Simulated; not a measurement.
# Mn2V2, r2SCAN with spin-orbit coupling: a self-consistent calculation at fixed positions

Program: an electronic-structure code (development build), plane waves with its own PAW datasets. The cell is strained, with displaced atoms. It was generated, and needn't be a real material.

## Input

Lengths are in Å, energies in eV and positions fractional. Keys for the starting density, mixing and convergence are left out.

```yaml
crystal:
  lattice:
    - [2.890223, 0.02889, -2.895559]
    - [0.008855, 2.860608, -0.020035]
    - [2.881295, -0.011181, 2.88663]
  atoms:
    - { symbol: Mn, position: [0.982172, 0.957517, 0.034636] }
    - { symbol: Mn, position: [0.521968, 0.022016, 0.424236] }
    - { symbol: V, position: [0.969293, 0.47856, 0.530494] }
    - { symbol: V, position: [0.47421, 0.516665, 0.952952] }
kpoints:
  mp_grid: { grid: [5, 6, 5], shift: [0.0, 0.0, 0.0] }
magnetization:
  noncollinear: true
  spin_orbit: true
scf:
  occupations: { method: fermi_dirac }
hamiltonian:
  pseudopotentials: { kind: paw_fr }
  xc: r2scan
basis:
  ecutwfc: 500
```

## Result

- Free energy: -13637.4303 eV per cell, -3409.3576 eV per atom (its zero depends on the PAW datasets)
- Energy extrapolated to zero smearing: -13637.3786 eV per cell
- Valence electrons: 56
- k-points at the start of the run: 76
- Spin: spinor wavefunctions, with every site's spin moment under 0.01 μB

Electrons near each atom are the smooth valence density's integral over a sphere (radii in Å: Mn 1.40, V 1.40). The spheres may overlap, only waves up to 11 Å⁻¹ are summed, and the values aren't ionic charges.

| Atom | Electrons |
|---|---|
| Mn 1 | 15.17 |
| Mn 2 | 15.20 |
| V 3 | 12.71 |
| V 4 | 12.69 |

Long-wave Fourier components of the smooth valence density, as its integral over the cell times exp(-iG·r), in electrons:

| h k l | d, Å | Re | Im |
|---|---|---|---|
| 1 0 0 | 4.091 | -0.01 | 3.37 |
| 0 0 1 | 4.079 | 0.82 | -3.41 |
| 1 0 -1 | 2.891 | 2.42 | -4.58 |
| 1 0 1 | 2.886 | 4.39 | -1.30 |
| 0 1 0 | 2.860 | 3.83 | 1.05 |
| 1 1 0 | 2.360 | 0.07 | 3.84 |
| 0 1 -1 | 2.348 | 0.77 | 13.9 |
| 0 1 1 | 2.336 | 0.57 | -4.05 |
| 1 -1 0 | 2.329 | -0.35 | 0.01 |
| 1 1 -1 | 2.048 | 22.5 | 0.58 |
| 2 0 0 | 2.045 | 25.5 | 3.62 |
| 0 0 2 | 2.039 | 21.4 | 4.04 |
| 1 1 1 | 2.038 | 26.0 | 5.49 |
| 1 -1 1 | 2.025 | 24.2 | 2.99 |

A later search on this cell and these settings reached a lower state, so the state above isn't the ground state.
